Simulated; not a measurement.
# Fe2Ti2O6, r2SCAN: a self-consistent calculation at fixed positions

Program: an electronic-structure code (development build), plane waves with its own PAW datasets. The cell is a known structure type with other elements put in, at an estimated volume. It was generated, and needn't be a real material.

## Input

Lengths are in Å, energies in eV and positions fractional. Keys for the starting density, mixing and convergence are left out.

```yaml
crystal:
  lattice:
    - [2.21195965, -1.6308002, -4.06393682]
    - [0.0, 2.74813795, -4.06393682]
    - [3.22843482, 1.6308002, 4.06393682]
  atoms:
    - { symbol: Fe, position: [0.342, 0.342, 0.026] }
    - { symbol: Fe, position: [0.658, 0.658, 0.974] }
    - { symbol: Ti, position: [0.156, 0.156, 0.468] }
    - { symbol: Ti, position: [0.844, 0.844, 0.532] }
    - { symbol: O, position: [0.54, 0.97, 0.77] }
    - { symbol: O, position: [0.26, 0.54, 0.77] }
    - { symbol: O, position: [0.97, 0.26, 0.77] }
    - { symbol: O, position: [0.46, 0.03, 0.23] }
    - { symbol: O, position: [0.74, 0.46, 0.23] }
    - { symbol: O, position: [0.03, 0.74, 0.23] }
kpoints:
  mp_grid: { grid: [5, 5, 4], shift: [0.5, 0.5, 0.0] }
magnetization:
  spin_polarized: false
scf:
  occupations: { method: fermi_dirac }
  lower_state_search: "off"
hamiltonian:
  pseudopotentials: { kind: paw }
  xc: r2scan
basis:
  ecutwfc: 500
```

## Result

- Free energy: -17397.8563 eV per cell, -1739.7856 eV per atom (its zero depends on the PAW datasets)
- Energy extrapolated to zero smearing: -17397.7875 eV per cell
- Valence electrons: 92
- k-points at the start of the run: 51
- Spin: not polarised

Electrons near each atom are the smooth valence density's integral over a sphere (radii in Å: Fe 1.40, Ti 1.40, O 0.95). The spheres may overlap, only waves up to 11 Å⁻¹ are summed, and the values aren't ionic charges.

| Atom | Electrons |
|---|---|
| Fe 1 | 17.14 |
| Fe 2 | 17.14 |
| Ti 3 | 11.60 |
| Ti 4 | 11.60 |
| O 5 | 5.83 |
| O 6 | 5.83 |
| O 7 | 5.83 |
| O 8 | 5.83 |
| O 9 | 5.83 |
| O 10 | 5.83 |

Long-wave Fourier components of the smooth valence density, as its integral over the cell times exp(-iG·r), in electrons:

| h k l | d, Å | Re | Im |
|---|---|---|---|
| 0 0 1 | 4.645 | 12.7 | 0.00 |
| 0 1 0 | 4.064 | -5.02 | 0.00 |
| 1 0 0 | 4.064 | -5.02 | 0.00 |
| 1 1 -1 | 4.064 | -5.02 | 0.00 |
| 1 0 -1 | 3.627 | -21.8 | 0.00 |
| 1 1 0 | 3.627 | -21.8 | 0.00 |
| 0 1 -1 | 3.627 | -21.8 | 0.00 |
| 1 0 1 | 2.694 | -19.0 | 0.00 |
| 0 1 1 | 2.694 | -19.0 | 0.00 |
| 1 1 -2 | 2.694 | -19.0 | 0.00 |
| 1 2 -1 | 2.453 | 21.8 | 0.00 |
| 2 1 -1 | 2.453 | 21.8 | 0.00 |
| 1 -1 0 | 2.453 | 21.8 | 0.00 |
| 1 0 -2 | 2.330 | -3.28 | 0.00 |

This state isn't known to be the ground state.
